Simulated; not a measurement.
# NiCrO3, a composed functional: a self-consistent calculation at fixed positions

Program: an electronic-structure code (development build), plane waves with its own PAW datasets. The cell is a known structure type with other elements put in, at an estimated volume. It was generated, and needn't be a real material.

## Input

Lengths are in Å, energies in eV and positions fractional. Keys for the starting density, mixing and convergence are left out.

```yaml
crystal:
  lattice:
    - [3.43827997, 0.0, 0.0]
    - [0.0, 3.43827997, 0.0]
    - [0.0, 0.0, 3.59734333]
  atoms:
    - { symbol: Ni, position: [0.0, 0.0, 0.0] }
    - { symbol: Cr, position: [0.5, 0.5, 0.5325] }
    - { symbol: O, position: [0.5, 0.5, 0.096] }
    - { symbol: O, position: [0.5, 0.0, 0.596] }
    - { symbol: O, position: [0.0, 0.5, 0.596] }
kpoints:
  mp_grid: { grid: [5, 5, 5], shift: [0.5, 0.5, 0.5] }
magnetization:
  spin_polarized: false
scf:
  occupations: { method: fermi_dirac, width: 0.0545 }
  lower_state_search: "off"
hamiltonian:
  pseudopotentials: { kind: paw }
  xc: { exchange: r2scan, correlation: pbe }
basis:
  ecutwfc: 500
```

## Result

- Free energy: -10928.8395 eV per cell, -2185.7679 eV per atom (its zero depends on the PAW datasets)
- Energy extrapolated to zero smearing: -10928.8170 eV per cell
- Valence electrons: 50
- k-points at the start of the run: 18
- Spin: not polarised

Electrons near each atom are the smooth valence density's integral over a sphere (radii in Å: Ni 1.38, Cr 1.40, O 0.95). The spheres may overlap, only waves up to 11 Å⁻¹ are summed, and the values aren't ionic charges.

| Atom | Electrons |
|---|---|
| Ni 1 | 17.17 |
| Cr 2 | 17.35 |
| O 3 | 5.92 |
| O 4 | 5.93 |
| O 5 | 5.93 |

Long-wave Fourier components of the smooth valence density, as the integral over the cell of the density times exp(-iG·r), in electrons:

| h k l | d, Å | Re | Im |
|---|---|---|---|
| 0 0 1 | 3.597 | 0.50 | 4.88 |
| 0 1 0 | 3.438 | -0.38 | 0.00 |
| 1 0 0 | 3.438 | -0.38 | 0.00 |
| 0 1 1 | 2.486 | 17.1 | 0.65 |
| 0 1 -1 | 2.486 | 17.1 | -0.65 |
| 1 0 1 | 2.486 | 17.1 | 0.65 |
| 1 0 -1 | 2.486 | 17.1 | -0.65 |
| 1 1 0 | 2.431 | 16.2 | 0.00 |
| 1 -1 0 | 2.431 | 16.2 | 0.00 |
| 1 1 1 | 2.014 | 11.9 | -3.93 |
| 1 1 -1 | 2.014 | 11.9 | 3.93 |
| 1 -1 1 | 2.014 | 11.9 | -3.93 |
| 1 -1 -1 | 2.014 | 11.9 | 3.93 |
| 0 0 2 | 1.799 | 17.8 | -9.62 |

This state isn't known to be the ground state. Spin polarisation was switched off, and a magnetic state may lie much lower.
